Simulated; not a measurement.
# Pd4Ni6K, PBE with spin-orbit coupling: a self-consistent calculation at fixed positions

Program: an electronic-structure code (development build), plane waves with its own PAW datasets. The cell is a known structure type with other elements put in, then strained and with its atoms displaced. It was generated, and needn't be a real material.

## Input

Lengths are in Å, energies in eV and positions fractional. Keys for the starting density, mixing and convergence are left out.

```yaml
crystal:
  lattice:
    - [6.930558, 0.009036, 0.019047]
    - [-3.457453, 6.016901, -0.007368]
    - [0.010498, 0.001372, 3.818691]
  atoms:
    - { symbol: Pd, position: [0.320391, 0.649713, 0.991867] }
    - { symbol: Pd, position: [0.799911, 0.213362, 0.506687] }
    - { symbol: Pd, position: [0.419477, 0.212672, 0.495322] }
    - { symbol: Pd, position: [0.781266, 0.588855, 0.510433] }
    - { symbol: Ni, position: [0.208298, 0.809745, 0.518269] }
    - { symbol: Ni, position: [0.618392, 0.812145, 0.490201] }
    - { symbol: Ni, position: [0.20714, 0.404501, 0.521361] }
    - { symbol: Ni, position: [0.550634, 0.476975, 0.993328] }
    - { symbol: Ni, position: [0.933636, 0.4627, 0.01878] }
    - { symbol: Ni, position: [0.535331, 0.062437, 0.015613] }
    - { symbol: K, position: [0.991191, 0.998294, 0.00201] }
kpoints:
  mp_grid: { grid: [3, 3, 5], shift: [0.5, 0.5, 0.5] }
magnetization:
  noncollinear: true
  spin_orbit: true
scf:
  occupations: { method: methfessel_paxton, width: 0.0605 }
hamiltonian:
  pseudopotentials: { kind: paw_fr }
  xc: pbe
basis:
  ecutwfc: 420
```

## Result

- Free energy: -64472.4560 eV per cell, -5861.1324 eV per atom (its zero depends on the PAW datasets)
- Energy extrapolated to zero smearing: -64472.4546 eV per cell
- Valence electrons: 189
- k-points at the start of the run: 23
- Spin: spinor wavefunctions, with every site's spin moment under 0.01 μB

Electrons near each atom are the smooth valence density's integral over a sphere (radii in Å: Pd 1.40, Ni 1.38, K 1.40). The spheres may overlap, only waves up to 11 Å⁻¹ are summed, and the values aren't ionic charges.

| Atom | Electrons |
|---|---|
| Pd 1 | 17.62 |
| Pd 2 | 17.59 |
| Pd 3 | 17.59 |
| Pd 4 | 17.65 |
| Ni 5 | 17.52 |
| Ni 6 | 17.61 |
| Ni 7 | 17.68 |
| Ni 8 | 17.84 |
| Ni 9 | 17.78 |
| Ni 10 | 17.66 |
| K 11 | 7.98 |

Long-wave Fourier components of the smooth valence density, as its integral over the cell times exp(-iG·r), in electrons:

| h k l | d, Å | Re | Im |
|---|---|---|---|
| 0 1 0 | 6.021 | -26.6 | -0.82 |
| 1 0 0 | 6.014 | -25.6 | 3.88 |
| 1 -1 0 | 6.000 | -23.9 | 0.47 |
| 0 0 1 | 3.819 | -21.0 | 1.88 |
| 1 1 0 | 3.478 | -5.24 | 0.48 |
| 1 -2 0 | 3.470 | -7.04 | -3.09 |
| 2 -1 0 | 3.465 | -5.14 | 6.97 |
| 1 0 1 | 3.231 | -2.64 | 3.15 |
| 1 -1 1 | 3.228 | -11.4 | 0.63 |
| 0 1 1 | 3.226 | -11.9 | -4.01 |
| 0 1 -1 | 3.224 | -9.36 | 1.24 |
| 1 0 -1 | 3.216 | -10.4 | 0.94 |
| 1 -1 -1 | 3.215 | -10.0 | -3.23 |
| 0 2 0 | 3.011 | 5.88 | 0.08 |

A later search on this cell and these settings reached a state 22 meV per atom lower, so the state above isn't the ground state.
